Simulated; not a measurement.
# Mn3Si, PBE with spin-orbit coupling: a self-consistent calculation at fixed positions

Program: an electronic-structure code (development build), plane waves with its own PAW datasets. The cell is a known structure type with other elements put in, at an estimated volume, with no exact symmetry. It was generated, and needn't be a real material.

## Input

Lengths are in Å, energies in eV and positions fractional. Keys for the starting density, mixing and convergence are left out.

```yaml
crystal:
  lattice:
    - [-0.020018, 2.876669, 2.833907]
    - [2.835347, -0.020719, 2.834608]
    - [2.823596, 2.865619, -0.008968]
  atoms:
    - { symbol: Mn, position: [0.492189, 0.496788, 0.518172], spin: 3.22, spin_axis: [-0.23869, -0.8024, 0.54698] }
    - { symbol: Mn, position: [0.262644, 0.270309, 0.23783], spin: 3.22, spin_axis: [-0.464, -0.69501, -0.54924] }
    - { symbol: Mn, position: [0.746607, 0.747153, 0.737355], spin: 3.22, spin_axis: [0.94093, 0.03017, -0.33725] }
    - { symbol: Si, position: [0.993322, 0.008389, 0.026592] }
kpoints:
  mp_grid: { grid: [5, 5, 6], shift: [0.5, 0.5, 0.0] }
magnetization:
  noncollinear: true
  spin_orbit: true
scf:
  occupations: { method: cold, width: 0.0426 }
hamiltonian:
  pseudopotentials: { kind: paw_fr }
  xc: pbe
basis:
  ecutwfc: 420
```

## Result

The moments were held by a constraint that the input above leaves out: spin_locking {"lock_directions": true}.

- Free energy: -12333.7696 eV per cell, -3083.4424 eV per atom (its zero depends on the PAW datasets)
- Energy extrapolated to zero smearing: -12333.7698 eV per cell
- Valence electrons: 49
- k-points at the start of the run: 150
- Spin: spinor wavefunctions
- Total spin moment of the cell: about (0.4, -1.7, 0.8) μB

Electrons near each atom are the smooth valence density's integral over a sphere (radii in Å: Mn 1.40, Si 1.40). The spheres may overlap, only waves up to 11 Å⁻¹ are summed, and the values aren't ionic charges. The spin moments are the program's own, under a smooth weight round each atom that overlaps its neighbours', so an atom can show some of a neighbour's spin and they needn't add up to the total.

| Atom | Electrons | Spin moment (x, y, z), μB |
|---|---|---|
| Mn 1 | 14.98 | -0.47, -1.64, 1.11 |
| Mn 2 | 15.08 | -0.01, -0.03, 0.02 |
| Mn 3 | 15.07 | 0.88, 0.00, -0.30 |
| Si 4 | 3.89 | 0.01, 0.00, 0.00 |

Long-wave Fourier components of the smooth valence density, as its integral over the cell times exp(-iG·r), in electrons:

| h k l | d, Å | Re | Im |
|---|---|---|---|
| 0 1 0 | 3.307 | -11.2 | -0.22 |
| 1 0 0 | 3.306 | -10.7 | -0.45 |
| 0 0 1 | 3.289 | -9.59 | 1.00 |
| 1 1 1 | 3.275 | -6.85 | 0.23 |
| 1 0 1 | 2.881 | -9.22 | -1.81 |
| 0 1 1 | 2.839 | -9.20 | -1.65 |
| 1 1 0 | 2.839 | -8.98 | 2.39 |
| 1 -1 0 | 2.034 | 22.8 | 0.61 |
| 0 1 -1 | 2.026 | 22.4 | -0.97 |
| 2 1 1 | 2.019 | 22.3 | -0.49 |
| 1 1 2 | 2.011 | 22.2 | -0.14 |
| 1 0 -1 | 2.010 | 22.3 | -0.37 |
| 1 2 1 | 2.005 | 22.1 | -1.08 |
| 1 -1 1 | 1.739 | -6.23 | 0.57 |
